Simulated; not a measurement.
# Tm2As4Au2, PBE: a self-consistent calculation at fixed positions

Program: an electronic-structure code (development build), plane waves with its own PAW datasets. The cell is a known structure type with other elements put in, then strained and with its atoms displaced. It was generated, and needn't be a real material.

## Input

Lengths are in Å, energies in eV and positions fractional. Keys for the starting density, mixing and convergence are left out.

```yaml
crystal:
  lattice:
    - [3.922271, 0.006276, 0.006258]
    - [0.006276, 3.915927, -0.010399]
    - [0.015877, -0.026383, 9.922325]
  atoms:
    - { symbol: Tm, position: [0.268564, 0.315469, 0.251096] }
    - { symbol: Tm, position: [0.741126, 0.734113, 0.75502] }
    - { symbol: As, position: [0.754425, 0.208009, 0.015478] }
    - { symbol: As, position: [0.227113, 0.764376, 0.017832] }
    - { symbol: As, position: [0.789234, 0.798284, 0.31462] }
    - { symbol: As, position: [0.23322, 0.266893, 0.68894] }
    - { symbol: Au, position: [0.771227, 0.227922, 0.495834] }
    - { symbol: Au, position: [0.259888, 0.783072, 0.505729] }
kpoints:
  mp_grid: { grid: [5, 5, 2], shift: [0.0, 0.5, 0.0] }
magnetization:
  spin_polarized: false
scf:
  occupations: { method: fermi_dirac }
  lower_state_search: "off"
hamiltonian:
  pseudopotentials: { kind: paw }
  xc: pbe
basis:
  ecutwfc: 420
```

## Result

- Free energy: -71550.0056 eV per cell, -8943.7507 eV per atom (its zero depends on the PAW datasets)
- Energy extrapolated to zero smearing: -71549.6546 eV per cell
- Valence electrons: 144
- k-points at the start of the run: 26
- Spin: not polarised

Electrons near each atom are the smooth valence density's integral over a sphere (radii in Å: Tm 1.40, As 1.40, Au 1.40). The spheres may overlap, only waves up to 11 Å⁻¹ are summed, and the values aren't ionic charges.

| Atom | Electrons |
|---|---|
| Tm 1 | 21.02 |
| Tm 2 | 20.95 |
| As 3 | 13.98 |
| As 4 | 14.00 |
| As 5 | 14.31 |
| As 6 | 14.27 |
| Au 7 | 18.15 |
| Au 8 | 18.12 |

Long-wave Fourier components of the smooth valence density, as its integral over the cell times exp(-iG·r), in electrons:

| h k l | d, Å | Re | Im |
|---|---|---|---|
| 0 0 1 | 9.922 | -18.1 | -2.71 |
| 0 0 2 | 4.961 | -0.80 | -3.68 |
| 1 0 0 | 3.922 | 3.96 | -0.22 |
| 0 1 0 | 3.916 | 2.18 | 1.11 |
| 1 0 1 | 3.652 | -14.2 | 0.10 |
| 0 1 -1 | 3.649 | 12.0 | 0.38 |
| 1 0 -1 | 3.644 | 13.0 | 1.41 |
| 0 1 1 | 3.636 | -15.2 | 1.77 |
| 0 0 3 | 3.307 | 13.6 | -6.77 |
| 0 1 -2 | 3.082 | 27.4 | -2.51 |
| 1 0 2 | 3.082 | -14.0 | 1.29 |
| 1 0 -2 | 3.072 | 19.5 | -0.22 |
| 0 1 2 | 3.066 | 1.28 | 1.44 |
| 1 1 0 | 2.776 | -5.24 | 10.1 |

This state isn't known to be the ground state.
